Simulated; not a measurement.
# Se7Cu4Sm4, PBE: a self-consistent calculation at fixed positions

Program: an electronic-structure code (development build), plane waves with its own PAW datasets. The cell is a crystal's, with a point defect. It was generated, and needn't be a real material.

## Input

Lengths are in Å, energies in eV and positions fractional. Keys for the starting density, mixing and convergence are left out.

```yaml
crystal:
  lattice:
    - [6.428623, 0.00595, -0.021393]
    - [0.00659, 7.130038, -0.006759]
    - [-0.867393, -0.007207, 6.758971]
  atoms:
    - { symbol: Se, position: [0.90703, 0.891436, 0.215781] }
    - { symbol: Se, position: [0.910121, 0.608133, 0.712301] }
    - { symbol: Se, position: [0.098197, 0.115845, 0.780156] }
    - { symbol: Cu, position: [0.071634, 0.654456, 0.056008] }
    - { symbol: Cu, position: [0.922192, 0.159193, 0.454309] }
    - { symbol: Cu, position: [0.911975, 0.346172, 0.950568] }
    - { symbol: Cu, position: [0.092502, 0.845599, 0.549376] }
    - { symbol: Sm, position: [0.313979, 0.048598, 0.197962] }
    - { symbol: Sm, position: [0.687124, 0.548223, 0.31264] }
    - { symbol: Sm, position: [0.705521, 0.954339, 0.80601] }
    - { symbol: Sm, position: [0.292175, 0.452449, 0.690756] }
    - { symbol: Se, position: [0.566436, 0.277277, 0.00293] }
    - { symbol: Se, position: [0.439115, 0.770263, 0.496298] }
    - { symbol: Se, position: [0.443592, 0.745986, 0.019118] }
    - { symbol: Se, position: [0.581097, 0.228045, 0.501726] }
kpoints:
  mp_grid: { grid: [3, 3, 3], shift: [0.5, 0.5, 0.0] }
magnetization:
  spin_polarized: false
scf:
  occupations: { method: fermi_dirac }
  lower_state_search: "off"
hamiltonian:
  pseudopotentials: { kind: paw }
  xc: pbe
basis:
  ecutwfc: 420
```

## Result

- Free energy: -97759.3816 eV per cell, -6517.2921 eV per atom (its zero depends on the PAW datasets)
- Energy extrapolated to zero smearing: -97757.8321 eV per cell
- Valence electrons: 252
- k-points at the start of the run: 14
- Spin: not polarised

Electrons near each atom are the smooth valence density's integral over a sphere (radii in Å: Se 1.40, Cu 1.40, Sm 1.40). The spheres may overlap, only waves up to 11 Å⁻¹ are summed, and the values aren't ionic charges.

| Atom | Electrons |
|---|---|
| Se 1 | 15.27 |
| Se 2 | 15.28 |
| Se 3 | 15.30 |
| Cu 4 | 18.60 |
| Cu 5 | 18.68 |
| Cu 6 | 18.65 |
| Cu 7 | 18.76 |
| Sm 8 | 13.83 |
| Sm 9 | 13.84 |
| Sm 10 | 13.79 |
| Sm 11 | 13.79 |
| Se 12 | 15.26 |
| Se 13 | 15.30 |
| Se 14 | 15.27 |
| Se 15 | 15.29 |

Long-wave Fourier components of the smooth valence density, as its integral over the cell times exp(-iG·r), in electrons:

| h k l | d, Å | Re | Im |
|---|---|---|---|
| 0 1 0 | 7.130 | 11.6 | 8.56 |
| 0 0 1 | 6.756 | 0.92 | 11.8 |
| 1 0 0 | 6.374 | 26.9 | 10.1 |
| 1 0 -1 | 4.971 | -5.22 | -14.1 |
| 0 1 -1 | 4.909 | -30.9 | 8.37 |
| 0 1 1 | 4.899 | -7.63 | -11.7 |
| 1 1 0 | 4.756 | 27.9 | -1.55 |
| 1 -1 0 | 4.748 | -15.3 | -12.6 |
| 1 0 1 | 4.361 | 8.32 | 15.1 |
| 1 1 -1 | 4.083 | -17.6 | 14.3 |
| 1 -1 -1 | 4.073 | 0.39 | 3.43 |
| 1 -1 1 | 3.720 | -40.9 | -2.90 |
| 1 1 1 | 3.720 | -35.1 | -11.1 |
| 0 2 0 | 3.565 | -30.4 | -8.66 |

This state isn't known to be the ground state.
